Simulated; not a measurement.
# Sr8Ca4, r2SCAN: a self-consistent calculation at fixed positions

Program: an electronic-structure code (development build), plane waves with its own PAW datasets. The cell is a known structure type with other elements put in, then strained and with its atoms displaced. It was generated, and needn't be a real material.

## Input

Lengths are in Å, energies in eV and positions fractional. Keys for the starting density, mixing and convergence are left out.

```yaml
crystal:
  lattice:
    - [8.247115, 0.028654, 0.006737]
    - [0.018292, 5.121307, -0.070523]
    - [0.008088, -0.132634, 9.166991]
  atoms:
    - { symbol: Sr, position: [0.861913, 0.228339, 0.064233] }
    - { symbol: Sr, position: [0.640225, 0.744583, 0.604014] }
    - { symbol: Sr, position: [0.352247, 0.279457, 0.418446] }
    - { symbol: Sr, position: [0.182351, 0.725165, 0.920023] }
    - { symbol: Sr, position: [0.997353, 0.230092, 0.686413] }
    - { symbol: Sr, position: [0.497426, 0.760416, 0.192277] }
    - { symbol: Sr, position: [0.511341, 0.226658, 0.82094] }
    - { symbol: Sr, position: [0.025886, 0.74086, 0.331388] }
    - { symbol: Ca, position: [0.247089, 0.200302, 0.107125] }
    - { symbol: Ca, position: [0.248091, 0.752687, 0.611658] }
    - { symbol: Ca, position: [0.743285, 0.235324, 0.386189] }
    - { symbol: Ca, position: [0.732962, 0.734966, 0.908436] }
kpoints:
  mp_grid: { grid: [3, 4, 2], shift: [0.0, 0.5, 0.5] }
magnetization:
  spin_polarized: false
scf:
  occupations: { method: fermi_dirac, width: 0.0447 }
  lower_state_search: "off"
hamiltonian:
  pseudopotentials: { kind: paw }
  xc: r2scan
basis:
  ecutwfc: 500
```

## Result

- Free energy: -35717.0483 eV per cell, -2976.4207 eV per atom (its zero depends on the PAW datasets)
- Energy extrapolated to zero smearing: -35717.0086 eV per cell
- Valence electrons: 120
- k-points at the start of the run: 12
- Spin: not polarised

Electrons near each atom are the smooth valence density's integral over a sphere (radii in Å: Sr 1.40, Ca 1.40). The spheres may overlap, only waves up to 11 Å⁻¹ are summed, and the values aren't ionic charges.

| Atom | Electrons |
|---|---|
| Sr 1 | 8.19 |
| Sr 2 | 8.19 |
| Sr 3 | 8.21 |
| Sr 4 | 8.20 |
| Sr 5 | 8.10 |
| Sr 6 | 8.13 |
| Sr 7 | 8.15 |
| Sr 8 | 8.10 |
| Ca 9 | 8.63 |
| Ca 10 | 8.64 |
| Ca 11 | 8.53 |
| Ca 12 | 8.63 |

Long-wave Fourier components of the smooth valence density, as its integral over the cell times exp(-iG·r), in electrons:

| h k l | d, Å | Re | Im |
|---|---|---|---|
| 0 0 1 | 9.164 | 1.30 | 1.21 |
| 1 0 0 | 8.247 | -2.72 | -2.44 |
| 1 0 1 | 6.136 | 0.43 | 0.50 |
| 1 0 -1 | 6.125 | 3.90 | 1.93 |
| 0 1 0 | 5.120 | 2.82 | 0.63 |
| 0 0 2 | 4.582 | 2.74 | 1.35 |
| 0 1 -1 | 4.524 | 8.85 | 0.48 |
| 0 1 1 | 4.417 | -4.43 | -1.38 |
| 1 1 0 | 4.364 | 2.86 | -2.26 |
| 1 -1 0 | 4.336 | -2.54 | 2.60 |
| 2 0 0 | 4.123 | -11.0 | -3.62 |
| 1 0 2 | 4.009 | -7.13 | -0.96 |
| 1 0 -2 | 4.002 | 10.8 | 1.40 |
| 1 1 -1 | 3.975 | -6.88 | -4.53 |

This state isn't known to be the ground state.
